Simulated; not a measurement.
# HfLi2F6, a composed functional: a self-consistent calculation at fixed positions

Program: an electronic-structure code (development build), plane waves with its own PAW datasets. The cell is strained, with displaced atoms. It was generated, and needn't be a real material.

## Input

Lengths are in Å, energies in eV and positions fractional. Keys for the starting density, mixing and convergence are left out.

```yaml
crystal:
  lattice:
    - [2.570845, 4.357167, 0.017117]
    - [-2.549197, 4.344668, 0.077946]
    - [-0.056795, 0.051245, 4.668078]
  atoms:
    - { symbol: Hf, position: [0.007043, 0.006684, 0.01522] }
    - { symbol: Li, position: [0.33243, 0.336302, 0.486478] }
    - { symbol: Li, position: [0.615095, 0.6449, 0.495355] }
    - { symbol: F, position: [0.012059, 0.300871, 0.267593] }
    - { symbol: F, position: [0.686396, 0.987826, 0.261137] }
    - { symbol: F, position: [0.347831, 0.650544, 0.245198] }
    - { symbol: F, position: [0.678909, 0.319782, 0.753128] }
    - { symbol: F, position: [0.273906, 0.038974, 0.750033] }
    - { symbol: F, position: [0.987216, 0.683302, 0.719698] }
kpoints:
  mp_grid: { grid: [4, 4, 4], shift: [0.0, 0.5, 0.0] }
magnetization:
  spin_polarized: false
scf:
  occupations: { method: fermi_dirac }
  lower_state_search: "off"
hamiltonian:
  pseudopotentials: { kind: paw }
  xc: { exchange: { slater: 0.82, pbe: 0.18 }, correlation: pbe }
basis:
  ecutwfc: 420
```

## Result

- Free energy: -20597.7075 eV per cell, -2288.6342 eV per atom (its zero depends on the PAW datasets)
- Energy extrapolated to zero smearing: -20597.7075 eV per cell
- Valence electrons: 74
- k-points at the start of the run: 32
- Spin: not polarised

Electrons near each atom are the smooth valence density's integral over a sphere (radii in Å: Hf 1.40, Li 1.40, F 0.96). The spheres may overlap, only waves up to 11 Å⁻¹ are summed, and the values aren't ionic charges.

| Atom | Electrons |
|---|---|
| Hf 1 | 24.60 |
| Li 2 | 3.35 |
| Li 3 | 3.58 |
| F 4 | 6.73 |
| F 5 | 6.70 |
| F 6 | 6.72 |
| F 7 | 6.71 |
| F 8 | 6.76 |
| F 9 | 6.66 |

Long-wave Fourier components of the smooth valence density, as its integral over the cell times exp(-iG·r), in electrons:

| h k l | d, Å | Re | Im |
|---|---|---|---|
| 0 0 1 | 4.666 | 14.6 | -2.28 |
| 1 0 0 | 4.422 | 20.9 | -1.19 |
| 0 1 0 | 4.402 | 19.8 | -2.85 |
| 1 1 0 | 4.350 | 21.2 | -2.35 |
| 0 1 1 | 3.254 | 21.2 | -2.41 |
| 1 0 -1 | 3.225 | 18.6 | -1.42 |
| 1 1 1 | 3.217 | 20.2 | -3.77 |
| 1 0 1 | 3.194 | 18.5 | -0.28 |
| 0 1 -1 | 3.152 | 19.0 | 0.33 |
| 1 1 -1 | 3.147 | 19.7 | -0.31 |
| 1 -1 0 | 2.559 | 10.2 | 1.10 |
| 2 1 0 | 2.529 | 0.89 | -1.95 |
| 1 2 0 | 2.518 | 1.17 | -2.01 |
| 0 0 2 | 2.333 | -9.88 | -2.49 |

This state isn't known to be the ground state.
